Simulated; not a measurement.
# RuTe2, r2SCAN: a self-consistent calculation at fixed positions

Program: an electronic-structure code (development build), plane waves with its own PAW datasets. The cell is a known structure type with other elements put in, at an estimated volume. It was generated, and needn't be a real material.

## Input

Lengths are in Å, energies in eV and positions fractional. Keys for the starting density, mixing and convergence are left out.

```yaml
crystal:
  lattice:
    - [3.87995785, 0.0, 0.0]
    - [-1.93997893, 3.36014442, 0.0]
    - [0.0, 0.0, 5.31660405]
  atoms:
    - { symbol: Ru, position: [0.0, 0.0, 0.0] }
    - { symbol: Te, position: [0.33333, 0.66667, 0.25] }
    - { symbol: Te, position: [0.66667, 0.33333, 0.75] }
kpoints:
  mp_grid: { grid: [5, 5, 4], shift: [0.0, 0.0, 0.5] }
magnetization:
  spin_polarized: false
scf:
  occupations: { method: fermi_dirac, width: 0.0937 }
  lower_state_search: "off"
hamiltonian:
  pseudopotentials: { kind: paw }
  xc: r2scan
basis:
  ecutwfc: 500
```

## Result

- Free energy: -19880.5765 eV per cell, -6626.8588 eV per atom (its zero depends on the PAW datasets)
- Energy extrapolated to zero smearing: -19880.5360 eV per cell
- Valence electrons: 48
- k-points at the start of the run: 14
- Spin: not polarised

Electrons near each atom are the smooth valence density's integral over a sphere (radii in Å: Ru 1.40, Te 1.40). The spheres may overlap, only waves up to 11 Å⁻¹ are summed, and the values aren't ionic charges.

| Atom | Electrons |
|---|---|
| Ru 1 | 15.46 |
| Te 2 | 14.20 |
| Te 3 | 14.20 |

Long-wave Fourier components of the smooth valence density, as the integral over the cell of the density times exp(-iG·r), in electrons:

| h k l | d, Å | Re | Im |
|---|---|---|---|
| 0 0 1 | 5.317 | 13.5 | 0.00 |
| 1 0 0 | 3.360 | 0.45 | 0.00 |
| 0 1 0 | 3.360 | 0.45 | 0.00 |
| 1 -1 0 | 3.360 | 0.45 | 0.00 |
| 1 0 1 | 2.840 | -6.23 | 0.00 |
| 1 0 -1 | 2.840 | 24.6 | 0.00 |
| 1 -1 1 | 2.840 | 24.6 | 0.00 |
| 1 -1 -1 | 2.840 | -6.23 | 0.00 |
| 0 1 1 | 2.840 | 24.6 | 0.00 |
| 0 1 -1 | 2.840 | -6.23 | 0.00 |
| 0 0 2 | 2.658 | -8.11 | 0.00 |
| 1 0 2 | 2.085 | 12.5 | 0.00 |
| 1 0 -2 | 2.085 | 12.4 | 0.00 |
| 0 1 2 | 2.085 | 12.4 | 0.00 |

This state isn't known to be the ground state.
